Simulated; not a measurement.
# Al4I2La4, PBE: a self-consistent calculation at fixed positions

Program: an electronic-structure code (development build), plane waves with its own PAW datasets. The cell matches entry 1535086 of the Crystallography Open Database, at 0.986 times its volume per atom.

## Input

Lengths are in Å, energies in eV and positions fractional. Keys for the starting density, mixing and convergence are left out.

```yaml
crystal:
  lattice:
    - [4.351104, 0.0, 0.0]
    - [-2.175552, 3.768167, 0.0]
    - [0.0, 0.0, 17.521659]
  atoms:
    - { symbol: Al, position: [0.6667, 0.3333, 0.006] }
    - { symbol: Al, position: [0.3334, 0.6667, 0.506] }
    - { symbol: Al, position: [0.6667, 0.3333, 0.494] }
    - { symbol: Al, position: [0.3333, 0.6666, 0.994] }
    - { symbol: I, position: [0.3333, 0.6667, 0.25] }
    - { symbol: I, position: [0.6666, 0.3333, 0.75] }
    - { symbol: La, position: [0.0, 0.0, 0.11982] }
    - { symbol: La, position: [0.0, 0.0, 0.61982] }
    - { symbol: La, position: [0.0, 0.0, 0.38018] }
    - { symbol: La, position: [0.0, 0.0, 0.88018] }
kpoints:
  mp_grid: { grid: [5, 5, 1], shift: [0.0, 0.0, 0.5] }
magnetization:
  spin_polarized: false
scf:
  occupations: { method: fermi_dirac }
  lower_state_search: "off"
hamiltonian:
  pseudopotentials: { kind: paw }
  xc: pbe
basis:
  ecutwfc: 420
```

## Result

- Free energy: -42184.2029 eV per cell, -4218.4203 eV per atom (its zero depends on the PAW datasets)
- Energy extrapolated to zero smearing: -42184.0993 eV per cell
- Valence electrons: 90
- k-points at the start of the run: 13
- Spin: not polarised

Electrons near each atom are the smooth valence density's integral over a sphere (radii in Å: Al 1.40, I 1.40, La 1.40). The spheres may overlap, only waves up to 11 Å⁻¹ are summed, and the values aren't ionic charges.

| Atom | Electrons |
|---|---|
| Al 1 | 2.27 |
| Al 2 | 2.27 |
| Al 3 | 2.27 |
| Al 4 | 2.27 |
| I 5 | 15.14 |
| I 6 | 15.14 |
| La 7 | 8.22 |
| La 8 | 8.22 |
| La 9 | 8.22 |
| La 10 | 8.22 |

Long-wave Fourier components of the smooth valence density, as its integral over the cell times exp(-iG·r), in electrons:

| h k l | d, Å | Re | Im |
|---|---|---|---|
| 0 0 2 | 8.761 | -18.8 | 0.00 |
| 0 0 4 | 4.380 | 5.74 | 0.00 |
| 0 1 0 | 3.768 | 7.87 | 0.00 |
| 1 0 0 | 3.768 | 7.87 | 0.00 |
| 1 -1 0 | 3.768 | 7.87 | 0.00 |
| 0 1 1 | 3.684 | 20.2 | 0.00 |
| 0 1 -1 | 3.684 | -20.2 | 0.00 |
| 1 0 1 | 3.684 | -20.2 | -0.01 |
| 1 0 -1 | 3.684 | 20.2 | 0.01 |
| 1 -1 1 | 3.684 | 20.2 | 0.01 |
| 1 -1 -1 | 3.684 | -20.2 | -0.01 |
| 0 1 2 | 3.462 | 10.8 | 0.00 |
| 0 1 -2 | 3.462 | 10.8 | 0.00 |
| 1 0 2 | 3.462 | 10.9 | 0.00 |

This state isn't known to be the ground state.
